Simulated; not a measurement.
# Sr8N4Br4, PBE: a self-consistent calculation at fixed positions

Program: an electronic-structure code (development build), plane waves with its own PAW datasets. The cell is strained, with displaced atoms. It was generated, and needn't be a real material.

## Input

Lengths are in Å, energies in eV and positions fractional. Keys for the starting density, mixing and convergence are left out.

```yaml
crystal:
  lattice:
    - [5.985507, 3.45078, -0.003643]
    - [-3.993617, 6.907239, -0.024328]
    - [3.999864, -2.324803, 7.372408]
  atoms:
    - { symbol: Sr, position: [0.279588, 0.093655, 0.672513] }
    - { symbol: Sr, position: [0.286454, 0.596199, 0.672747] }
    - { symbol: Sr, position: [0.77819, 0.365066, 0.70965] }
    - { symbol: Sr, position: [0.775384, 0.818632, 0.673833] }
    - { symbol: Sr, position: [0.232922, 0.161477, 0.317813] }
    - { symbol: Sr, position: [0.224148, 0.644145, 0.305838] }
    - { symbol: Sr, position: [0.742047, 0.394684, 0.301358] }
    - { symbol: Sr, position: [0.731685, 0.929995, 0.331575] }
    - { symbol: "N", position: [0.014743, 0.011848, 0.518479] }
    - { symbol: "N", position: [0.011892, 0.486241, 0.499314] }
    - { symbol: "N", position: [0.495938, 0.257441, 0.507182] }
    - { symbol: "N", position: [0.48471, 0.757357, 0.499275] }
    - { symbol: Br, position: [0.000998, 0.996063, 0.993552] }
    - { symbol: Br, position: [0.995006, 0.497877, 0.005221] }
    - { symbol: Br, position: [0.477211, 0.24168, 0.998639] }
    - { symbol: Br, position: [0.505835, 0.748844, 0.993574] }
kpoints:
  mp_grid: { grid: [3, 3, 3], shift: [0.0, 0.0, 0.0] }
magnetization:
  spin_polarized: false
scf:
  occupations: { method: fermi_dirac }
  lower_state_search: "off"
hamiltonian:
  pseudopotentials: { kind: paw }
  xc: pbe
basis:
  ecutwfc: 420
```

## Result

- Free energy: -41042.5278 eV per cell, -2565.1580 eV per atom (its zero depends on the PAW datasets)
- Energy extrapolated to zero smearing: -41042.5276 eV per cell
- Valence electrons: 128
- k-points at the start of the run: 14
- Spin: not polarised

Electrons near each atom are the smooth valence density's integral over a sphere (radii in Å: Sr 1.40, N 1.02, Br 1.40). The spheres may overlap, only waves up to 11 Å⁻¹ are summed, and the values aren't ionic charges.

| Atom | Electrons |
|---|---|
| Sr 1 | 8.17 |
| Sr 2 | 8.13 |
| Sr 3 | 8.08 |
| Sr 4 | 8.08 |
| Sr 5 | 8.12 |
| Sr 6 | 8.08 |
| Sr 7 | 8.06 |
| Sr 8 | 8.09 |
| N 9 | 4.62 |
| N 10 | 4.66 |
| N 11 | 4.65 |
| N 12 | 4.63 |
| Br 13 | 6.13 |
| Br 14 | 6.14 |
| Br 15 | 6.13 |
| Br 16 | 6.14 |

Long-wave Fourier components of the smooth valence density, as the integral over the cell of the density times exp(-iG·r), in electrons:

| h k l | d, Å | Re | Im |
|---|---|---|---|
| 0 0 1 | 7.361 | -22.8 | 0.76 |
| 0 1 -1 | 7.033 | 1.08 | 0.11 |
| 0 1 0 | 6.997 | -1.41 | -1.41 |
| 1 0 0 | 6.596 | 0.25 | -1.76 |
| 1 0 1 | 5.854 | -0.36 | 1.12 |
| 1 -1 1 | 5.192 | 1.65 | 1.03 |
| 1 1 0 | 5.181 | -2.01 | -1.51 |
| 1 1 -1 | 4.503 | -2.01 | -0.55 |
| 1 -1 0 | 4.492 | -0.21 | -0.05 |
| 1 0 -1 | 4.315 | 1.08 | 2.86 |
| 0 1 -2 | 4.192 | 1.48 | 0.25 |
| 0 1 1 | 4.169 | -3.28 | -0.73 |
| 1 -1 2 | 4.031 | 0.82 | 0.10 |
| 1 1 1 | 4.012 | 3.79 | -0.98 |

This state isn't known to be the ground state.
